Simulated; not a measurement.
# GeRbI3, BLYP with spin-orbit coupling: a self-consistent calculation at fixed positions

Program: an electronic-structure code (development build), plane waves with its own PAW datasets. The cell is strained, with displaced atoms. It was generated, and needn't be a real material.

## Input

Lengths are in Å, energies in eV and positions fractional. Keys for the starting density, mixing and convergence are left out.

```yaml
crystal:
  lattice:
    - [6.03244, 0.037018, 0.014492]
    - [0.037018, 6.056159, 0.040491]
    - [0.014492, 0.040491, 6.065594]
  atoms:
    - { symbol: Ge, position: [0.969226, 0.985712, 0.969946] }
    - { symbol: Rb, position: [0.485906, 0.484879, 0.487648] }
    - { symbol: I, position: [0.497053, 0.968, 0.016995] }
    - { symbol: I, position: [0.988001, 0.490042, 0.018265] }
    - { symbol: I, position: [0.984001, 0.973365, 0.484992] }
kpoints:
  mp_grid: { grid: [3, 3, 3], shift: [0.5, 0.5, 0.0] }
magnetization:
  noncollinear: true
  spin_orbit: true
scf:
  occupations: { method: fermi_dirac }
hamiltonian:
  pseudopotentials: { kind: paw_fr }
  xc: blyp
basis:
  ecutwfc: 420
```

## Result

- Free energy: -30190.9732 eV per cell, -6038.1946 eV per atom (its zero depends on the PAW datasets)
- Energy extrapolated to zero smearing: -30190.9728 eV per cell
- Valence electrons: 74
- k-points at the start of the run: 14
- Spin: spinor wavefunctions, with every site's spin moment under 0.01 μB

Electrons near each atom are the smooth valence density's integral over a sphere (radii in Å: Ge 1.40, Rb 1.40, I 1.40). The spheres may overlap, only waves up to 11 Å⁻¹ are summed, and the values aren't ionic charges.

| Atom | Electrons |
|---|---|
| Ge 1 | 12.43 |
| Rb 2 | 7.41 |
| I 3 | 15.12 |
| I 4 | 15.12 |
| I 5 | 15.09 |

Long-wave Fourier components of the smooth valence density, as the integral over the cell of the density times exp(-iG·r), in electrons:

| h k l | d, Å | Re | Im |
|---|---|---|---|
| 0 0 1 | 6.065 | 19.8 | -2.89 |
| 0 1 0 | 6.055 | 19.6 | 4.92 |
| 1 0 0 | 6.032 | 19.8 | 4.07 |
| 0 1 1 | 4.314 | 3.90 | 2.64 |
| 1 1 0 | 4.300 | 3.43 | 3.00 |
| 1 0 1 | 4.287 | 3.44 | 3.29 |
| 1 0 -1 | 4.267 | 3.88 | 0.84 |
| 0 1 -1 | 4.257 | 3.59 | -0.35 |
| 1 -1 0 | 4.248 | 4.12 | 2.45 |
| 1 1 1 | 3.529 | -29.3 | -2.19 |
| 1 -1 -1 | 3.489 | -28.6 | 0.78 |
| 1 1 -1 | 3.487 | -27.7 | -8.02 |
| 1 -1 1 | 3.469 | -28.6 | 6.71 |
| 0 0 2 | 3.033 | 43.1 | 1.64 |

This state isn't known to be the ground state.
